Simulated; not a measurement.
# Sn2As2Na, PBEsol: a self-consistent calculation at fixed positions

Program: an electronic-structure code (development build), plane waves with its own PAW datasets. The cell is a crystal's, with a point defect. It was generated, and needn't be a real material.

## Input

Lengths are in Å, energies in eV and positions fractional. Keys for the starting density, mixing and convergence are left out.

```yaml
crystal:
  lattice:
    - [1.983135, 3.410793, 0.012233]
    - [-1.939884, 3.385822, -0.038497]
    - [0.148665, -0.044436, 11.894836]
  atoms:
    - { symbol: Sn, position: [0.001473, 0.010987, 0.360107] }
    - { symbol: Sn, position: [0.030328, 0.981553, 0.861638] }
    - { symbol: As, position: [0.350405, 0.315445, 0.476676] }
    - { symbol: As, position: [0.654999, 0.679326, 0.970941] }
    - { symbol: Na, position: [0.33111, 0.331704, 0.143828] }
kpoints:
  mp_grid: { grid: [5, 5, 2], shift: [0.5, 0.5, 0.5] }
magnetization:
  spin_polarized: false
scf:
  occupations: { method: fermi_dirac, width: 0.0258 }
  lower_state_search: "off"
hamiltonian:
  pseudopotentials: { kind: paw }
  xc: pbesol
basis:
  ecutwfc: 420
```

## Result

- Free energy: -23001.4880 eV per cell, -4600.2976 eV per atom (its zero depends on the PAW datasets)
- Energy extrapolated to zero smearing: -23001.4868 eV per cell
- Valence electrons: 67
- k-points at the start of the run: 25
- Spin: not polarised

Electrons near each atom are the smooth valence density's integral over a sphere (radii in Å: Sn 1.40, As 1.40, Na 1.40). The spheres may overlap, only waves up to 11 Å⁻¹ are summed, and the values aren't ionic charges.

| Atom | Electrons |
|---|---|
| Sn 1 | 12.29 |
| Sn 2 | 12.29 |
| As 3 | 13.95 |
| As 4 | 14.15 |
| Na 5 | 8.23 |

Long-wave Fourier components of the smooth valence density, as the integral over the cell of the density times exp(-iG·r), in electrons:

| h k l | d, Å | Re | Im |
|---|---|---|---|
| 0 0 1 | 11.892 | 5.39 | -6.40 |
| 0 0 2 | 5.946 | 19.2 | 24.1 |
| 0 0 3 | 3.964 | -6.93 | -1.66 |
| 1 0 0 | 3.416 | 1.98 | -7.61 |
| 1 1 0 | 3.398 | 3.39 | 4.51 |
| 0 1 0 | 3.378 | 5.49 | -5.72 |
| 1 0 1 | 3.299 | -8.23 | 14.8 |
| 1 1 -1 | 3.274 | -9.75 | -17.0 |
| 0 1 -1 | 3.272 | 6.77 | 14.1 |
| 1 0 -1 | 3.267 | 4.59 | 10.2 |
| 1 1 1 | 3.260 | 5.44 | -11.9 |
| 0 1 1 | 3.228 | -11.4 | 18.6 |
| 1 0 2 | 2.986 | -17.7 | 16.8 |
| 0 0 4 | 2.973 | -5.23 | 9.61 |

This state isn't known to be the ground state.
